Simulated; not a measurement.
# Be2Li2Sb2S2Pr2I2, PBE: a self-consistent calculation at fixed positions

Program: an electronic-structure code (development build), plane waves with its own PAW datasets. The cell is a stack of two films. It was generated, and needn't be a real material.

## Input

Lengths are in Å, energies in eV and positions fractional. Keys for the starting density, mixing and convergence are left out.

```yaml
crystal:
  lattice:
    - [4.448208, 0.0525, 0.033511]
    - [0.088659, 7.224795, 0.127677]
    - [0.067894, 0.153176, 8.842765]
  atoms:
    - { symbol: Be, position: [0.567825, 0.318755, 0.305888] }
    - { symbol: Be, position: [0.584588, 0.830768, 0.062707] }
    - { symbol: Li, position: [0.046655, 0.478682, 0.175558] }
    - { symbol: Li, position: [0.07264, 0.983092, 0.17573] }
    - { symbol: Sb, position: [0.561086, 0.718159, 0.297517] }
    - { symbol: Sb, position: [0.574232, 0.205596, 0.049735] }
    - { symbol: S, position: [0.195459, 0.356432, 0.556453] }
    - { symbol: S, position: [0.699054, 0.06397, 0.841274] }
    - { symbol: Pr, position: [0.200814, 0.930564, 0.553587] }
    - { symbol: Pr, position: [0.661972, 0.461903, 0.836779] }
    - { symbol: I, position: [0.168499, 0.68627, 0.843759] }
    - { symbol: I, position: [0.6872, 0.69003, 0.556424] }
kpoints:
  mp_grid: { grid: [4, 3, 2], shift: [0.0, 0.0, 0.5] }
magnetization:
  spin_polarized: false
scf:
  occupations: { method: fermi_dirac }
  lower_state_search: "off"
hamiltonian:
  pseudopotentials: { kind: paw }
  xc: pbe
basis:
  ecutwfc: 420
```

## Result

- Free energy: -44258.3462 eV per cell, -3688.1955 eV per atom (its zero depends on the PAW datasets)
- Energy extrapolated to zero smearing: -44257.8558 eV per cell
- Valence electrons: 112
- k-points at the start of the run: 12
- Spin: not polarised

Electrons near each atom are the smooth valence density's integral over a sphere (radii in Å: Be 1.31, Li 1.40, Sb 1.40, S 1.32, Pr 1.40, I 1.40). The spheres may overlap, only waves up to 11 Å⁻¹ are summed, and the values aren't ionic charges.

| Atom | Electrons |
|---|---|
| Be 1 | 1.37 |
| Be 2 | 1.74 |
| Li 3 | 2.50 |
| Li 4 | 2.56 |
| Sb 5 | 13.50 |
| Sb 6 | 13.56 |
| S 7 | 5.14 |
| S 8 | 5.48 |
| Pr 9 | 10.55 |
| Pr 10 | 10.77 |
| I 11 | 15.33 |
| I 12 | 15.54 |

Long-wave Fourier components of the smooth valence density, as its integral over the cell times exp(-iG·r), in electrons:

| h k l | d, Å | Re | Im |
|---|---|---|---|
| 0 0 1 | 8.838 | -0.50 | 14.1 |
| 0 1 0 | 7.220 | -9.65 | 24.2 |
| 0 1 1 | 5.689 | -6.25 | -29.0 |
| 0 1 -1 | 5.499 | 3.25 | -13.8 |
| 1 0 0 | 4.447 | -19.2 | 8.63 |
| 0 0 2 | 4.419 | 6.10 | 2.82 |
| 1 0 1 | 3.996 | 1.13 | 12.6 |
| 1 0 -1 | 3.949 | -7.97 | -8.10 |
| 0 1 2 | 3.829 | -2.31 | -20.8 |
| 1 1 0 | 3.827 | 5.73 | -5.15 |
| 1 -1 0 | 3.747 | -0.50 | -8.72 |
| 0 1 -2 | 3.712 | 19.0 | 1.06 |
| 0 2 0 | 3.610 | -19.5 | -13.9 |
| 1 1 1 | 3.552 | 5.89 | 36.1 |

This state isn't known to be the ground state.
